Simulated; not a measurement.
# Tl2CdGaS4, a composed functional: a self-consistent calculation at fixed positions

Program: an electronic-structure code (development build), plane waves with its own PAW datasets. The cell is a known structure type with other elements put in, at an estimated volume. It was generated, and needn't be a real material.

## Input

Lengths are in Å, energies in eV and positions fractional. Keys for the starting density, mixing and convergence are left out.

```yaml
crystal:
  lattice:
    - [-3.88388, 3.88388, 3.279232]
    - [3.88388, -3.88388, 3.279232]
    - [3.88388, 3.88388, -3.279232]
  atoms:
    - { symbol: Tl, position: [0.5, 0.0, 0.5] }
    - { symbol: Tl, position: [0.0, 0.5, 0.5] }
    - { symbol: Cd, position: [0.5, 0.5, 0.0] }
    - { symbol: Ga, position: [0.0, 0.0, 0.0] }
    - { symbol: S, position: [0.94972, 0.94972, 0.34988] }
    - { symbol: S, position: [0.05028, 0.40016, 0.0] }
    - { symbol: S, position: [0.59984, 0.59984, 0.65012] }
    - { symbol: S, position: [0.40016, 0.05028, 0.0] }
kpoints:
  mp_grid: { grid: [2, 2, 2], shift: [0, 0, 0] }
magnetization:
  spin_polarized: false
scf:
  occupations: { method: gaussian, width: 0.0397 }
hamiltonian:
  pseudopotentials: { kind: paw }
  xc:
    exchange: pbe
    correlation: pbe
    exx: { coeff: 0.227, omega: 0.177 }
basis:
  ecutwfc: 420
```

## Result

The hybrid ran on the mesh above. Its free energy and density were then corrected to a 4×4×4 mesh, by adding the change that a PBE run showed between the two meshes.

- Free energy: -38548.9601 eV per cell, -4818.6200 eV per atom (its zero depends on the PAW datasets)
- Valence electrons: 83
- k-points at the start of the run: 4
- Spin: not polarised

Electrons near each atom are the smooth valence density's integral over a sphere (radii in Å: Tl 1.40, Cd 1.40, Ga 1.40, S 1.32). The spheres may overlap, only waves up to 11 Å⁻¹ are summed, and the values aren't ionic charges.

| Atom | Electrons |
|---|---|
| Tl 1 | 11.09 |
| Tl 2 | 11.09 |
| Cd 3 | 18.64 |
| Ga 4 | 11.93 |
| S 5 | 5.21 |
| S 6 | 5.21 |
| S 7 | 5.21 |
| S 8 | 5.21 |

Long-wave Fourier components of the smooth valence density, as its integral over the cell times exp(-iG·r), in electrons:

| h k l | d, Å | Re | Im |
|---|---|---|---|
| 0 0 1 | 5.493 | 11.8 | 0.00 |
| 1 -1 0 | 5.493 | 11.8 | 0.00 |
| 1 0 0 | 5.011 | -4.67 | 0.00 |
| 1 0 -1 | 5.011 | -4.67 | 0.00 |
| 0 1 0 | 5.011 | -4.67 | 0.00 |
| 0 1 -1 | 5.011 | -4.67 | 0.00 |
| 1 -1 1 | 3.884 | 34.1 | 0.00 |
| 1 -1 -1 | 3.884 | 34.1 | 0.00 |
| 1 1 -1 | 3.279 | 27.1 | 0.00 |
| 0 1 1 | 3.070 | -5.01 | -7.83 |
| 0 1 -2 | 3.070 | -5.01 | -7.83 |
| 1 0 1 | 3.070 | -5.01 | -7.83 |
| 1 0 -2 | 3.070 | -5.01 | -7.83 |
| 2 -1 0 | 3.070 | -5.01 | 7.83 |

This state isn't known to be the ground state.
